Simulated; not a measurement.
# Ba2ZrAu3Sn4, r2SCAN: a self-consistent calculation at fixed positions

Program: an electronic-structure code (development build), plane waves with its own PAW datasets. The cell is a crystal's, with a point defect. It was generated, and needn't be a real material.

## Input

Lengths are in Å, energies in eV and positions fractional. Keys for the starting density, mixing and convergence are left out.

```yaml
crystal:
  lattice:
    - [4.844419, 0.062452, 0.085576]
    - [0.062452, 4.843848, 0.025434]
    - [0.20018, 0.059494, 11.753642]
  atoms:
    - { symbol: Ba, position: [0.256371, 0.31569, 0.740438] }
    - { symbol: Ba, position: [0.77565, 0.754304, 0.246703] }
    - { symbol: Zr, position: [0.235788, 0.315005, 0.14199] }
    - { symbol: Au, position: [0.725832, 0.789327, 0.870191] }
    - { symbol: Au, position: [0.820645, 0.267829, 0.509941] }
    - { symbol: Au, position: [0.219673, 0.745312, 0.503631] }
    - { symbol: Sn, position: [0.177171, 0.205611, 0.387884] }
    - { symbol: Sn, position: [0.73968, 0.708689, 0.632281] }
    - { symbol: Sn, position: [0.789343, 0.245978, 0.008842] }
    - { symbol: Sn, position: [0.205473, 0.774404, 0.021909] }
kpoints:
  mp_grid: { grid: [4, 4, 2], shift: [0.0, 0.0, 0.0] }
magnetization:
  spin_polarized: false
scf:
  occupations: { method: fermi_dirac }
  lower_state_search: "off"
hamiltonian:
  pseudopotentials: { kind: paw }
  xc: r2scan
basis:
  ecutwfc: 500
```

## Result

- Free energy: -79770.6054 eV per cell, -7977.0605 eV per atom (its zero depends on the PAW datasets)
- Energy extrapolated to zero smearing: -79770.5041 eV per cell
- Valence electrons: 145
- k-points at the start of the run: 20
- Spin: not polarised

Electrons near each atom are the smooth valence density's integral over a sphere (radii in Å: Ba 1.40, Zr 1.40, Au 1.40, Sn 1.40). The spheres may overlap, only waves up to 11 Å⁻¹ are summed, and the values aren't ionic charges.

| Atom | Electrons |
|---|---|
| Ba 1 | 7.35 |
| Ba 2 | 7.41 |
| Zr 3 | 10.16 |
| Au 4 | 17.84 |
| Au 5 | 18.15 |
| Au 6 | 17.90 |
| Sn 7 | 12.70 |
| Sn 8 | 12.33 |
| Sn 9 | 12.35 |
| Sn 10 | 12.40 |

Long-wave Fourier components of the smooth valence density, as its integral over the cell times exp(-iG·r), in electrons:

| h k l | d, Å | Re | Im |
|---|---|---|---|
| 0 0 1 | 11.748 | -9.93 | 4.71 |
| 0 0 2 | 5.874 | 39.8 | -1.49 |
| 0 1 0 | 4.843 | -2.06 | 7.58 |
| 1 0 0 | 4.841 | 18.8 | 6.51 |
| 1 0 1 | 4.531 | -29.5 | -0.19 |
| 0 1 1 | 4.492 | -14.3 | 4.70 |
| 0 1 -1 | 4.462 | 22.6 | 7.63 |
| 1 0 -1 | 4.423 | 13.4 | 14.0 |
| 0 0 3 | 3.916 | -13.3 | 1.13 |
| 1 0 2 | 3.801 | 9.88 | -2.28 |
| 0 1 2 | 3.754 | 1.04 | 8.95 |
| 0 1 -2 | 3.719 | 3.92 | -13.7 |
| 1 0 -2 | 3.674 | 17.0 | -2.53 |
| 1 1 0 | 3.468 | -1.02 | -7.97 |

This state isn't known to be the ground state.
